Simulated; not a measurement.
# Y3Ru6Ge6, r2SCAN: a self-consistent calculation at fixed positions

Program: an electronic-structure code (development build), plane waves with its own PAW datasets. The cell is a slab in vacuum. It was generated, and needn't be a real material.

## Input

Lengths are in Å, energies in eV and positions fractional. Keys for the starting density, mixing and convergence are left out.

```yaml
crystal:
  lattice:
    - [4.299865, 0.0, 0.0]
    - [0.248857, 4.230329, 0.0]
    - [0.0, 0.0, 26.596134]
  atoms:
    - { symbol: "Y", position: [0.188626, 0.23348, 0.073454] }
    - { symbol: "Y", position: [0.720374, 0.801761, 0.267591] }
    - { symbol: "Y", position: [0.352178, 0.269699, 0.456403] }
    - { symbol: Ru, position: [0.215993, 0.726552, 0.173032] }
    - { symbol: Ru, position: [0.773443, 0.279625, 0.36708] }
    - { symbol: Ru, position: [0.244256, 0.88607, 0.542067] }
    - { symbol: Ru, position: [0.740198, 0.136392, 0.164013] }
    - { symbol: Ru, position: [0.284407, 0.8497, 0.357501] }
    - { symbol: Ru, position: [0.823455, 0.362585, 0.54571] }
    - { symbol: Ge, position: [0.658685, 0.630634, 0.116658] }
    - { symbol: Ge, position: [0.250584, 0.364328, 0.305686] }
    - { symbol: Ge, position: [0.83676, 0.820473, 0.499408] }
    - { symbol: Ge, position: [0.727186, 0.699329, 0.028469] }
    - { symbol: Ge, position: [0.193751, 0.284019, 0.205517] }
    - { symbol: Ge, position: [0.823984, 0.770114, 0.407346] }
kpoints:
  mp_grid: { grid: [4, 4, 1], shift: [0.5, 0.0, 0.0] }
magnetization:
  spin_polarized: false
scf:
  occupations: { method: fermi_dirac, width: 0.0454 }
  lower_state_search: "off"
hamiltonian:
  pseudopotentials: { kind: paw }
  xc: r2scan
basis:
  ecutwfc: 500
```

## Result

- Free energy: -72740.8540 eV per cell, -4849.3903 eV per atom (its zero depends on the PAW datasets)
- Energy extrapolated to zero smearing: -72740.8176 eV per cell
- Valence electrons: 213
- k-points at the start of the run: 8
- Spin: not polarised

Electrons near each atom are the smooth valence density's integral over a sphere (radii in Å: Y 1.40, Ru 1.40, Ge 1.40). The spheres may overlap, only waves up to 11 Å⁻¹ are summed, and the values aren't ionic charges.

| Atom | Electrons |
|---|---|
| Y 1 | 8.72 |
| Y 2 | 8.73 |
| Y 3 | 8.79 |
| Ru 4 | 15.57 |
| Ru 5 | 15.22 |
| Ru 6 | 15.22 |
| Ru 7 | 15.35 |
| Ru 8 | 15.23 |
| Ru 9 | 15.03 |
| Ge 10 | 13.38 |
| Ge 11 | 13.18 |
| Ge 12 | 13.82 |
| Ge 13 | 12.82 |
| Ge 14 | 13.82 |
| Ge 15 | 13.52 |

Long-wave Fourier components of the smooth valence density, as its integral over the cell times exp(-iG·r), in electrons:

| h k l | d, Å | Re | Im |
|---|---|---|---|
| 0 0 1 | 26.596 | -39.9 | -108 |
| 0 0 2 | 13.298 | 21.7 | -16.9 |
| 0 0 3 | 8.865 | -32.1 | -15.3 |
| 0 0 4 | 6.649 | -8.40 | -16.3 |
| 0 0 5 | 5.319 | 4.71 | 46.0 |
| 0 0 6 | 4.433 | 30.8 | -44.0 |
| 1 0 0 | 4.292 | 11.1 | 12.5 |
| 1 0 1 | 4.238 | -17.8 | 1.12 |
| 1 0 -1 | 4.238 | -8.19 | 1.34 |
| 0 1 0 | 4.230 | -0.32 | 13.1 |
| 0 1 1 | 4.178 | -14.3 | 3.72 |
| 0 1 -1 | 4.178 | -12.0 | -2.13 |
| 1 0 2 | 4.085 | 8.12 | 27.5 |
| 1 0 -2 | 4.085 | 3.65 | 29.1 |

This state isn't known to be the ground state.
